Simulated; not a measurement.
# Cs2F6HK, a composed functional: a self-consistent calculation at fixed positions

Program: an electronic-structure code (development build), plane waves with its own PAW datasets. The cell is a known structure type with other elements put in, then strained and with its atoms displaced. It was generated, and needn't be a real material.

## Input

Lengths are in Å, energies in eV and positions fractional. Keys for the starting density, mixing and convergence are left out.

```yaml
crystal:
  lattice:
    - [-0.002523, 4.552779, 4.528088]
    - [4.480621, -0.005878, 4.531443]
    - [4.450602, 4.526115, 0.024141]
  atoms:
    - { symbol: Cs, position: [0.248155, 0.245069, 0.254227] }
    - { symbol: Cs, position: [0.754896, 0.749934, 0.747576] }
    - { symbol: F, position: [0.776893, 0.217676, 0.218692] }
    - { symbol: F, position: [0.219351, 0.779422, 0.216523] }
    - { symbol: F, position: [0.224703, 0.769013, 0.785154] }
    - { symbol: F, position: [0.769569, 0.224077, 0.78646] }
    - { symbol: F, position: [0.214549, 0.220496, 0.783151] }
    - { symbol: F, position: [0.771376, 0.779789, 0.221357] }
    - { symbol: H, position: [0.997354, 0.005317, 0.996483] }
    - { symbol: K, position: [0.496444, 0.502622, 0.503461] }
kpoints:
  mp_grid: { grid: [4, 4, 4], shift: [0.5, 0.5, 0.0] }
magnetization:
  spin_polarized: false
scf:
  occupations: { method: fermi_dirac }
  lower_state_search: "off"
hamiltonian:
  pseudopotentials: { kind: paw }
  xc:
    exchange: { pbe: { weight: 1.0, kappa: 1.145, mu: 0.2224 } }
    correlation: lyp
basis:
  ecutwfc: 420
```

## Result

- Free energy: -17772.6929 eV per cell, -1777.2693 eV per atom (its zero depends on the PAW datasets)
- Energy extrapolated to zero smearing: -17772.4126 eV per cell
- Valence electrons: 70
- k-points at the start of the run: 32
- Spin: not polarised

Electrons near each atom are the smooth valence density's integral over a sphere (radii in Å: Cs 1.40, F 0.96, H 0.66, K 1.40). The spheres may overlap, only waves up to 11 Å⁻¹ are summed, and the values aren't ionic charges.

| Atom | Electrons |
|---|---|
| Cs 1 | 6.69 |
| Cs 2 | 6.69 |
| F 3 | 6.53 |
| F 4 | 6.53 |
| F 5 | 6.54 |
| F 6 | 6.54 |
| F 7 | 6.54 |
| F 8 | 6.54 |
| H 9 | 0.25 |
| K 10 | 7.93 |

Long-wave Fourier components of the smooth valence density, as its integral over the cell times exp(-iG·r), in electrons:

| h k l | d, Å | Re | Im |
|---|---|---|---|
| 0 1 0 | 5.221 | 0.54 | 0.16 |
| 1 0 0 | 5.216 | 0.34 | 0.01 |
| 1 1 1 | 5.212 | 0.94 | 0.30 |
| 0 0 1 | 5.175 | 1.43 | 0.08 |
| 1 0 1 | 4.542 | 10.2 | 0.05 |
| 1 1 0 | 4.518 | 10.2 | 0.22 |
| 0 1 1 | 4.467 | 10.2 | -1.16 |
| 2 1 1 | 3.211 | 2.71 | -1.10 |
| 1 -1 0 | 3.196 | 2.45 | 0.58 |
| 0 1 -1 | 3.196 | 2.84 | 0.63 |
| 1 2 1 | 3.186 | 2.66 | -1.03 |
| 1 1 2 | 3.173 | 3.06 | -0.23 |
| 1 0 -1 | 3.167 | 2.63 | 0.01 |
| 2 0 1 | 2.741 | -6.84 | -0.31 |

This state isn't known to be the ground state.
